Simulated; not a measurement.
# S4GeCdCu2, PBEsol +U with spin-orbit coupling: a self-consistent calculation at fixed positions

Program: an electronic-structure code (development build), plane waves with its own PAW datasets. The cell is a known structure type with other elements put in, then strained and with its atoms displaced. It was generated, and needn't be a real material.

## Input

Lengths are in Å, energies in eV and positions fractional. Keys for the starting density, mixing and convergence are left out.

```yaml
crystal:
  lattice:
    - [-0.093948, 5.493255, 0.245453]
    - [5.561106, -0.093948, -0.072242]
    - [2.802975, 2.46387, -5.169036]
  atoms:
    - { symbol: S, position: [0.402265, 0.404489, 0.745904] }
    - { symbol: S, position: [0.618339, 0.14999, 0.244523] }
    - { symbol: S, position: [0.844576, 0.846489, 0.742813] }
    - { symbol: S, position: [0.125403, 0.587522, 0.258734] }
    - { symbol: Ge, position: [0.502395, 0.495195, 0.9943] }
    - { symbol: Cd, position: [0.006099, 0.013837, 0.986362] }
    - { symbol: Cu, position: [0.750733, 0.255229, 0.501224], spin: 1, spin_axis: [0.43965, 0.38646, -0.81077] }
    - { symbol: Cu, position: [0.24888, 0.755384, 0.504361], spin: 1, spin_axis: [0.43965, 0.38646, -0.81077] }
kpoints:
  mp_grid: { grid: [4, 4, 4], shift: [0.0, 0.0, 0.0] }
magnetization:
  noncollinear: true
  spin_orbit: true
scf:
  occupations: { method: fermi_dirac }
hamiltonian:
  pseudopotentials: { kind: paw_fr }
  xc: pbesol
  hubbard:
    projectors: all-electron-ortho-atomic
    sites: [{ species: Cu, l: d, u_eff: 3.93 }]
basis:
  ecutwfc: 420
```

## Result

- Free energy: -29160.2954 eV per cell, -3645.0369 eV per atom (its zero depends on the PAW datasets)
- Energy extrapolated to zero smearing: -29160.2946 eV per cell
- Valence electrons: 96
- k-points at the start of the run: 64
- Spin: spinor wavefunctions, with every site's spin moment under 0.01 μB

Electrons near each atom are the smooth valence density's integral over a sphere (radii in Å: S 1.32, Ge 1.40, Cd 1.40, Cu 1.40). The spheres may overlap, only waves up to 11 Å⁻¹ are summed, and the values aren't ionic charges.

| Atom | Electrons |
|---|---|
| S 1 | 5.56 |
| S 2 | 5.47 |
| S 3 | 5.46 |
| S 4 | 5.37 |
| Ge 5 | 13.48 |
| Cd 6 | 18.79 |
| Cu 7 | 18.76 |
| Cu 8 | 18.57 |

Eigenvalues of the Hubbard occupation matrices (spin and orbital together):

- Cu 7 3d: 0.98 0.98 0.98 0.98 0.99 0.99 0.99 0.99 0.99 0.99
- Cu 8 3d: 0.98 0.98 0.99 0.99 0.99 0.99 0.99 0.99 0.99 0.99

Long-wave Fourier components of the smooth valence density, as the integral over the cell of the density times exp(-iG·r), in electrons:

| h k l | d, Å | Re | Im |
|---|---|---|---|
| 0 0 1 | 5.239 | -5.76 | 2.48 |
| 1 0 0 | 5.039 | 4.06 | 0.51 |
| 0 1 1 | 4.959 | 2.66 | -1.09 |
| 0 1 0 | 4.862 | 2.75 | -1.92 |
| 1 0 1 | 4.684 | 3.63 | -0.25 |
| 1 -1 0 | 3.965 | -5.76 | -0.62 |
| 1 1 1 | 3.839 | -5.51 | 1.60 |
| 1 -1 -1 | 3.293 | 54.4 | -11.8 |
| 1 1 0 | 3.166 | 53.1 | 8.40 |
| 1 0 -1 | 3.071 | 4.05 | -0.47 |
| 1 -1 1 | 3.044 | 52.3 | 12.7 |
| 1 1 2 | 3.031 | 52.9 | -10.7 |
| 0 1 2 | 2.990 | 5.69 | -0.17 |
| 0 1 -1 | 2.926 | 5.44 | -2.44 |

This state isn't known to be the ground state.
